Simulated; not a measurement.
# Ru2N6H3, PBE: a self-consistent calculation at fixed positions

Program: an electronic-structure code (development build), plane waves with its own PAW datasets. The cell is a known structure type with other elements put in, then strained and with its atoms displaced. It was generated, and needn't be a real material.

## Input

Lengths are in Å, energies in eV and positions fractional. Keys for the starting density, mixing and convergence are left out.

```yaml
crystal:
  lattice:
    - [2.949588, 1.671182, 4.64645]
    - [-2.985127, 1.770399, 4.632514]
    - [0.068154, -3.371167, 4.613428]
  atoms:
    - { symbol: Ru, position: [0.172451, 0.160266, 0.174567] }
    - { symbol: Ru, position: [0.853326, 0.828716, 0.816301] }
    - { symbol: "N", position: [0.807537, 0.424051, 0.017131] }
    - { symbol: "N", position: [0.009265, 0.832511, 0.415953] }
    - { symbol: "N", position: [0.446826, 0.010995, 0.792755] }
    - { symbol: "N", position: [0.990076, 0.592637, 0.15637] }
    - { symbol: "N", position: [0.576694, 0.198602, 0.978922] }
    - { symbol: "N", position: [0.172258, 0.002701, 0.576028] }
    - { symbol: H, position: [0.289447, 0.0121, 0.694046] }
    - { symbol: H, position: [0.718847, 0.285731, 0.991546] }
    - { symbol: H, position: [0.990732, 0.709421, 0.301504] }
kpoints:
  mp_grid: { grid: [4, 4, 4], shift: [0.0, 0.0, 0.0] }
magnetization:
  spin_polarized: false
scf:
  occupations: { method: fermi_dirac }
  lower_state_search: "off"
hamiltonian:
  pseudopotentials: { kind: paw }
  xc: pbe
basis:
  ecutwfc: 420
```

## Result

- Free energy: -14095.8476 eV per cell, -1281.4407 eV per atom (its zero depends on the PAW datasets)
- Energy extrapolated to zero smearing: -14095.7213 eV per cell
- Valence electrons: 65
- k-points at the start of the run: 36
- Spin: not polarised

Electrons near each atom are the smooth valence density's integral over a sphere (radii in Å: Ru 1.40, N 1.02, H 0.66). The spheres may overlap, only waves up to 11 Å⁻¹ are summed, and the values aren't ionic charges.

| Atom | Electrons |
|---|---|
| Ru 1 | 15.03 |
| Ru 2 | 15.20 |
| N 3 | 4.58 |
| N 4 | 4.74 |
| N 5 | 4.57 |
| N 6 | 4.61 |
| N 7 | 4.62 |
| N 8 | 4.76 |
| H 9 | 0.83 |
| H 10 | 0.88 |
| H 11 | 0.78 |

Long-wave Fourier components of the smooth valence density, as its integral over the cell times exp(-iG·r), in electrons:

| h k l | d, Å | Re | Im |
|---|---|---|---|
| 0 1 0 | 4.873 | 17.9 | 0.05 |
| 0 0 1 | 4.763 | 15.5 | 0.81 |
| 1 0 0 | 4.762 | 18.1 | -0.25 |
| 1 1 1 | 4.631 | -23.0 | 0.46 |
| 1 0 1 | 4.162 | -15.1 | 0.69 |
| 1 1 0 | 4.126 | -12.7 | 1.19 |
| 0 1 1 | 4.068 | -16.9 | -0.26 |
| 0 1 -1 | 2.989 | 7.66 | -13.8 |
| 1 -1 0 | 2.966 | 10.6 | -17.0 |
| 1 0 -1 | 2.904 | 10.1 | 13.3 |
| 1 2 1 | 2.890 | -5.90 | -0.89 |
| 2 1 1 | 2.874 | -6.47 | 1.55 |
| 1 1 2 | 2.855 | -5.21 | 1.04 |
| 1 -1 1 | 2.556 | -1.64 | -1.84 |

This state isn't known to be the ground state.
